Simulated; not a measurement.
# OS, PBE: a self-consistent calculation at fixed positions

Program: an electronic-structure code (development build), plane waves with its own PAW datasets. The system is an isolated atom, molecule or cluster in a periodic box.

## Input

Lengths are in Å, energies in eV and positions fractional. Keys for the starting density, mixing and convergence are left out.

```yaml
crystal:
  lattice:
    - [7.66955, 0.0, 0.0]
    - [0.0, 10.130803, 0.0]
    - [0.0, 0.0, 9.045509]
  atoms:
    - { symbol: O, position: [0.564959, 0.082163, 0.907647] }
    - { symbol: S, position: [0.592298, 0.204777, 0.070867] }
kpoints:
  mp_grid: { grid: [1, 1, 1], shift: [0.0, 0.0, 0.0] }
magnetization:
  spin_polarized: false
scf:
  occupations: { method: fermi_dirac }
  lower_state_search: "off"
hamiltonian:
  pseudopotentials: { kind: paw }
  xc: pbe
basis:
  ecutwfc: 420
```

## Result

- Free energy: -1464.3059 eV per cell, -732.1530 eV per atom (its zero depends on the PAW datasets)
- Energy extrapolated to zero smearing: -1464.1673 eV per cell
- Valence electrons: 12
- k-points at the start of the run: 1
- Spin: not polarised

Electrons near each atom are the smooth valence density's integral over a sphere (radii in Å: O 0.95, S 1.32). The spheres may overlap, only waves up to 11 Å⁻¹ are summed, and the values aren't ionic charges.

| Atom | Electrons |
|---|---|
| O 1 | 5.23 |
| S 2 | 4.83 |

Long-wave Fourier components of the smooth valence density, as its integral over the cell times exp(-iG·r), in electrons:

| h k l | d, Å | Re | Im |
|---|---|---|---|
| 0 1 0 | 10.131 | 6.72 | -8.11 |
| 0 0 1 | 9.046 | 9.73 | 1.00 |
| 1 0 0 | 7.670 | -9.57 | 5.07 |
| 0 1 1 | 6.747 | 4.97 | -4.49 |
| 0 1 -1 | 6.747 | 5.84 | -8.70 |
| 1 1 0 | 6.115 | -2.04 | 8.98 |
| 1 -1 0 | 6.115 | -9.15 | -3.63 |
| 1 0 1 | 5.850 | -7.90 | 2.97 |
| 1 0 -1 | 5.850 | -7.61 | 5.28 |
| 1 1 1 | 5.066 | -2.21 | 5.01 |
| 1 1 -1 | 5.066 | -0.98 | 9.55 |
| 1 -1 1 | 5.066 | -8.24 | -4.52 |
| 1 -1 -1 | 5.066 | -6.57 | -1.44 |
| 0 2 0 | 5.065 | -0.82 | -6.95 |

This state isn't known to be the ground state.
